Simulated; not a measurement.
# NiF6Pd, PBE with spin-orbit coupling: a self-consistent calculation at fixed positions

Program: an electronic-structure code (development build), plane waves with its own PAW datasets. The cell is a known structure type with other elements put in, at an estimated volume. It was generated, and needn't be a real material.

## Input

Lengths are in Å, energies in eV and positions fractional. Keys for the starting density, mixing and convergence are left out.

```yaml
crystal:
  lattice:
    - [4.9313749, 0.0, 0.0]
    - [-2.46568745, 4.27070084, 0.0]
    - [-2.46568745, 1.42356728, 4.56127174]
  atoms:
    - { symbol: Ni, position: [0.5, 0.5, 0.5], spin: 2, spin_axis: [1.0, 0.0, 0.0] }
    - { symbol: F, position: [0.242, 0.118, 0.751] }
    - { symbol: F, position: [0.882, 0.373, 0.751] }
    - { symbol: F, position: [0.627, 0.758, 0.751] }
    - { symbol: F, position: [0.758, 0.882, 0.249] }
    - { symbol: F, position: [0.118, 0.627, 0.249] }
    - { symbol: F, position: [0.373, 0.242, 0.249] }
    - { symbol: Pd, position: [0.0, 0.0, 0.0], spin: 1, spin_axis: [1.0, 0.0, 0.0] }
kpoints:
  mp_grid: { grid: [5, 5, 4], shift: [0.5, 0.5, 0.0] }
magnetization:
  noncollinear: true
  spin_orbit: true
scf:
  occupations: { method: fermi_dirac }
hamiltonian:
  pseudopotentials: { kind: paw_fr }
  xc: pbe
basis:
  ecutwfc: 420
```

## Result

- Free energy: -17660.0794 eV per cell, -2207.5099 eV per atom (its zero depends on the PAW datasets)
- Energy extrapolated to zero smearing: -17660.0754 eV per cell
- Valence electrons: 78
- k-points at the start of the run: 51
- Spin: spinor wavefunctions
- Total spin moment of the cell: about (2.0, 0.0, 0.0) μB

Electrons near each atom are the smooth valence density's integral over a sphere (radii in Å: Ni 1.38, F 0.96, Pd 1.40). The spheres may overlap, only waves up to 11 Å⁻¹ are summed, and the values aren't ionic charges. The spin moments are the program's own, under a smooth weight round each atom that overlaps its neighbours', so an atom can show some of a neighbour's spin and they needn't add up to the total.

| Atom | Electrons | Spin moment (x, y, z), μB |
|---|---|---|
| Ni 1 | 17.83 | 1.58, 0.01, 0.00 |
| F 2 | 6.72 | 0.11, 0.00, 0.00 |
| F 3 | 6.72 | 0.11, 0.00, 0.00 |
| F 4 | 6.72 | 0.11, 0.00, 0.00 |
| F 5 | 6.72 | 0.11, 0.00, 0.00 |
| F 6 | 6.72 | 0.11, 0.00, 0.00 |
| F 7 | 6.72 | 0.11, 0.00, 0.00 |
| Pd 8 | 18.24 | 0.08, -0.02, 0.00 |

Long-wave Fourier components of the smooth valence density, as its integral over the cell times exp(-iG·r), in electrons:

| h k l | d, Å | Re | Im |
|---|---|---|---|
| 0 0 1 | 4.561 | -0.89 | 0.00 |
| 0 1 0 | 4.077 | -0.24 | 0.00 |
| 1 0 0 | 4.077 | -0.24 | 0.00 |
| 1 -1 -1 | 4.077 | -0.24 | 0.00 |
| 0 1 1 | 3.623 | 31.7 | 0.00 |
| 1 0 -1 | 3.623 | 31.7 | 0.00 |
| 1 -1 0 | 3.623 | 31.7 | 0.00 |
| 0 1 -1 | 2.670 | 18.9 | 0.00 |
| 1 0 1 | 2.670 | 18.9 | 0.00 |
| 1 -1 -2 | 2.670 | 18.9 | 0.00 |
| 1 1 0 | 2.466 | 8.05 | 0.00 |
| 1 -2 -1 | 2.466 | 8.05 | 0.00 |
| 2 -1 -1 | 2.466 | 8.05 | 0.00 |
| 0 1 2 | 2.304 | -3.49 | 0.00 |

This state isn't known to be the ground state.
